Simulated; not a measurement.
# Ir4Ce2Sn4, a composed functional: a self-consistent calculation at fixed positions

Program: an electronic-structure code (development build), plane waves with its own PAW datasets. The cell is disordered. It was generated, and needn't be a real material.

## Input

Lengths are in Å, energies in eV and positions fractional. Keys for the starting density, mixing and convergence are left out.

```yaml
crystal:
  lattice:
    - [5.608755, 0.000896, 1.152334]
    - [-1.621041, 6.053722, 1.550535]
    - [-0.391554, -1.308502, 6.095063]
  atoms:
    - { symbol: Ir, position: [0.685517, 0.10403, 0.872799] }
    - { symbol: Ir, position: [0.305536, 0.875452, 0.136217] }
    - { symbol: Ce, position: [0.485382, 0.461425, 0.093892] }
    - { symbol: Ce, position: [0.896162, 0.874921, 0.502254] }
    - { symbol: Sn, position: [0.158973, 0.660735, 0.812852] }
    - { symbol: Sn, position: [0.178152, 0.13383, 0.837322] }
    - { symbol: Ir, position: [0.93984, 0.299832, 0.15953] }
    - { symbol: Ir, position: [0.465471, 0.080957, 0.464504] }
    - { symbol: Sn, position: [0.467719, 0.469503, 0.587305] }
    - { symbol: Sn, position: [0.914187, 0.406056, 0.565964] }
kpoints:
  mp_grid: { grid: [3, 3, 3], shift: [0.0, 0.5, 0.0] }
magnetization:
  spin_polarized: false
scf:
  occupations: { method: fermi_dirac, width: 0.0328 }
  lower_state_search: "off"
hamiltonian:
  pseudopotentials: { kind: paw }
  xc:
    exchange: { pbe: { weight: 1.0, kappa: 0.937, mu: 0.2443 } }
    correlation: lyp
basis:
  ecutwfc: 420
```

## Result

- Free energy: -85225.0774 eV per cell, -8522.5077 eV per atom (its zero depends on the PAW datasets)
- Energy extrapolated to zero smearing: -85225.0609 eV per cell
- Valence electrons: 148
- k-points at the start of the run: 14
- Spin: not polarised

Electrons near each atom are the smooth valence density's integral over a sphere (radii in Å: Ir 1.40, Ce 1.40, Sn 1.40). The spheres may overlap, only waves up to 11 Å⁻¹ are summed, and the values aren't ionic charges.

| Atom | Electrons |
|---|---|
| Ir 1 | 15.97 |
| Ir 2 | 15.96 |
| Ce 3 | 9.41 |
| Ce 4 | 9.41 |
| Sn 5 | 12.55 |
| Sn 6 | 12.57 |
| Ir 7 | 15.95 |
| Ir 8 | 15.91 |
| Sn 9 | 12.70 |
| Sn 10 | 12.61 |

Long-wave Fourier components of the smooth valence density, as its integral over the cell times exp(-iG·r), in electrons:

| h k l | d, Å | Re | Im |
|---|---|---|---|
| 0 1 0 | 6.307 | 8.20 | -23.5 |
| 0 0 1 | 6.168 | 1.66 | 11.0 |
| 1 0 0 | 5.551 | -3.11 | -10.3 |
| 1 -1 0 | 4.674 | -27.9 | -2.27 |
| 0 1 1 | 4.604 | 8.69 | -3.13 |
| 1 0 1 | 4.470 | 5.87 | -7.15 |
| 0 1 -1 | 4.238 | 5.74 | 2.54 |
| 1 0 -1 | 3.851 | 5.81 | -13.2 |
| 1 -1 1 | 3.845 | -9.75 | 17.9 |
| 1 1 0 | 3.796 | 9.53 | -4.59 |
| 1 -1 -1 | 3.616 | -8.57 | 5.48 |
| 1 1 1 | 3.476 | -6.61 | -8.33 |
| 0 2 0 | 3.154 | 10.8 | -0.18 |
| 0 0 2 | 3.084 | 9.67 | -9.72 |

This state isn't known to be the ground state.
